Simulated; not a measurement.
# Se8Ag4Pr4, a composed functional: a self-consistent calculation at fixed positions

Program: an electronic-structure code (development build), plane waves with its own PAW datasets. The cell is a known structure type with other elements put in, at an estimated volume. It was generated, and needn't be a real material.

## Input

Lengths are in Å, energies in eV and positions fractional. Keys for the starting density, mixing and convergence are left out.

```yaml
crystal:
  lattice:
    - [6.956415, 0.0, 0.0]
    - [0.0, 13.943163, 0.0]
    - [0.0, 0.0, 4.226426]
  atoms:
    - { symbol: Se, position: [0.085, 0.227, 0.73] }
    - { symbol: Se, position: [0.415, 0.773, 0.23] }
    - { symbol: Se, position: [0.585, 0.273, 0.27] }
    - { symbol: Se, position: [0.915, 0.727, 0.77] }
    - { symbol: Ag, position: [0.296, 0.3794, 0.002] }
    - { symbol: Ag, position: [0.204, 0.6206, 0.502] }
    - { symbol: Ag, position: [0.796, 0.1206, 0.998] }
    - { symbol: Ag, position: [0.704, 0.8794, 0.498] }
    - { symbol: Se, position: [0.4846, 0.0267, 0.728] }
    - { symbol: Se, position: [0.0154, 0.9733, 0.228] }
    - { symbol: Se, position: [0.9846, 0.4733, 0.272] }
    - { symbol: Se, position: [0.5154, 0.5267, 0.772] }
    - { symbol: Pr, position: [0.2903, 0.1294, 0.2303] }
    - { symbol: Pr, position: [0.2097, 0.8706, 0.7303] }
    - { symbol: Pr, position: [0.7903, 0.3706, 0.7697] }
    - { symbol: Pr, position: [0.7097, 0.6294, 0.2697] }
kpoints:
  mp_grid: { grid: [3, 2, 4], shift: [0.0, 0.5, 0.0] }
magnetization:
  spin_polarized: false
scf:
  occupations: { method: cold, width: 0.0648 }
  lower_state_search: "off"
hamiltonian:
  pseudopotentials: { kind: paw }
  xc: { exchange: { pbe: 0.77, rpbe: 0.23 }, correlation: pbesol }
basis:
  ecutwfc: 420
```

## Result

- Free energy: -102028.4078 eV per cell, -6376.7755 eV per atom (its zero depends on the PAW datasets)
- Energy extrapolated to zero smearing: -102028.3821 eV per cell
- Valence electrons: 256
- k-points at the start of the run: 6
- Spin: not polarised

Electrons near each atom are the smooth valence density's integral over a sphere (radii in Å: Se 1.40, Ag 1.40, Pr 1.40). The spheres may overlap, only waves up to 11 Å⁻¹ are summed, and the values aren't ionic charges.

| Atom | Electrons |
|---|---|
| Se 1 | 15.14 |
| Se 2 | 15.14 |
| Se 3 | 15.14 |
| Se 4 | 15.14 |
| Ag 5 | 17.93 |
| Ag 6 | 17.93 |
| Ag 7 | 17.93 |
| Ag 8 | 17.93 |
| Se 9 | 15.13 |
| Se 10 | 15.13 |
| Se 11 | 15.13 |
| Se 12 | 15.13 |
| Pr 13 | 10.44 |
| Pr 14 | 10.44 |
| Pr 15 | 10.44 |
| Pr 16 | 10.44 |

Long-wave Fourier components of the smooth valence density, as its integral over the cell times exp(-iG·r), in electrons:

| h k l | d, Å | Re | Im |
|---|---|---|---|
| 0 2 0 | 6.972 | 0.68 | 0.00 |
| 1 1 0 | 6.225 | 0.00 | 10.4 |
| 1 -1 0 | 6.225 | 0.00 | 10.4 |
| 1 2 0 | 4.924 | 0.00 | -4.72 |
| 1 -2 0 | 4.924 | 0.00 | 4.72 |
| 0 1 1 | 4.045 | 0.00 | -36.4 |
| 0 1 -1 | 4.045 | 0.00 | -36.4 |
| 1 3 0 | 3.865 | 0.00 | -7.74 |
| 1 -3 0 | 3.865 | 0.00 | -7.74 |
| 0 2 1 | 3.614 | 2.54 | 0.00 |
| 0 2 -1 | 3.614 | -2.54 | 0.00 |
| 1 0 1 | 3.612 | 0.00 | 0.77 |
| 1 0 -1 | 3.612 | 0.00 | -0.77 |
| 1 1 1 | 3.497 | 16.7 | -5.31 |

This state isn't known to be the ground state.
